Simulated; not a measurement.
# C6NH7, PBE: a self-consistent calculation at fixed positions

Program: an electronic-structure code (development build), plane waves with its own PAW datasets. The system is an isolated atom, molecule or cluster in a periodic box.

## Input

Lengths are in Å, energies in eV and positions fractional. Keys for the starting density, mixing and convergence are left out.

```yaml
crystal:
  lattice:
    - [13.332876, 0.0, 0.0]
    - [0.0, 12.612154, 0.0]
    - [0.0, 0.0, 13.241467]
  atoms:
    - { symbol: C, position: [0.518820964, 0.531416324, 0.548021821] }
    - { symbol: C, position: [0.458596431, 0.445256571, 0.583974903] }
    - { symbol: C, position: [0.377686792, 0.409754005, 0.533313412] }
    - { symbol: "N", position: [0.356143233, 0.45683241, 0.44442868] }
    - { symbol: C, position: [0.406249201, 0.539835807, 0.407423286] }
    - { symbol: C, position: [0.491494409, 0.580395706, 0.458720488] }
    - { symbol: C, position: [0.600469714, 0.578412868, 0.608401593] }
    - { symbol: H, position: [0.479516445, 0.41735634, 0.661865322] }
    - { symbol: H, position: [0.334971066, 0.354113, 0.560621469] }
    - { symbol: H, position: [0.38709936, 0.576088373, 0.337283454] }
    - { symbol: H, position: [0.537803043, 0.640593733, 0.431070943] }
    - { symbol: H, position: [0.589810309, 0.645887, 0.655159053] }
    - { symbol: H, position: [0.665028934, 0.592955916, 0.564557758] }
    - { symbol: H, position: [0.632400828, 0.51558106, 0.662716546] }
kpoints:
  mp_grid: { grid: [1, 1, 1], shift: [0.0, 0.0, 0.0] }
magnetization:
  spin_polarized: false
scf:
  occupations: { method: fermi_dirac }
  lower_state_search: "off"
hamiltonian:
  pseudopotentials: { kind: paw }
  xc: pbe
basis:
  ecutwfc: 420
```

## Result

- Free energy: -2000.3459 eV per cell, -142.8818 eV per atom (its zero depends on the PAW datasets)
- Energy extrapolated to zero smearing: -2000.3459 eV per cell
- Valence electrons: 36
- k-points at the start of the run: 1
- Spin: not polarised

Electrons near each atom are the smooth valence density's integral over a sphere (radii in Å: C 1.06, N 1.02, H 0.66). The spheres may overlap, only waves up to 11 Å⁻¹ are summed, and the values aren't ionic charges.

| Atom | Electrons |
|---|---|
| C 1 | 4.73 |
| C 2 | 4.69 |
| C 3 | 5.02 |
| N 4 | 5.46 |
| C 5 | 4.81 |
| C 6 | 4.74 |
| C 7 | 4.71 |
| H 8 | 0.83 |
| H 9 | 1.04 |
| H 10 | 0.91 |
| H 11 | 0.93 |
| H 12 | 0.90 |
| H 13 | 0.92 |
| H 14 | 0.81 |

Long-wave Fourier components of the smooth valence density, as its integral over the cell times exp(-iG·r), in electrons:

| h k l | d, Å | Re | Im |
|---|---|---|---|
| 1 0 0 | 13.333 | -28.8 | -6.57 |
| 0 0 1 | 13.242 | -30.3 | 3.42 |
| 0 1 0 | 12.612 | -31.3 | 1.99 |
| 1 0 1 | 9.395 | 19.8 | 3.28 |
| 1 0 -1 | 9.395 | 28.6 | 9.46 |
| 1 1 0 | 9.162 | 20.3 | 3.58 |
| 1 -1 0 | 9.162 | 29.8 | 8.37 |
| 0 1 1 | 9.133 | 27.0 | -3.88 |
| 0 1 -1 | 9.133 | 25.8 | 1.47 |
| 1 1 1 | 7.535 | -13.7 | -3.43 |
| 1 1 -1 | 7.535 | -20.2 | -4.48 |
| 1 -1 1 | 7.535 | -20.5 | -2.97 |
| 1 -1 -1 | 7.535 | -30.1 | -12.0 |
| 2 0 0 | 6.666 | 12.8 | 8.22 |

This state isn't known to be the ground state.
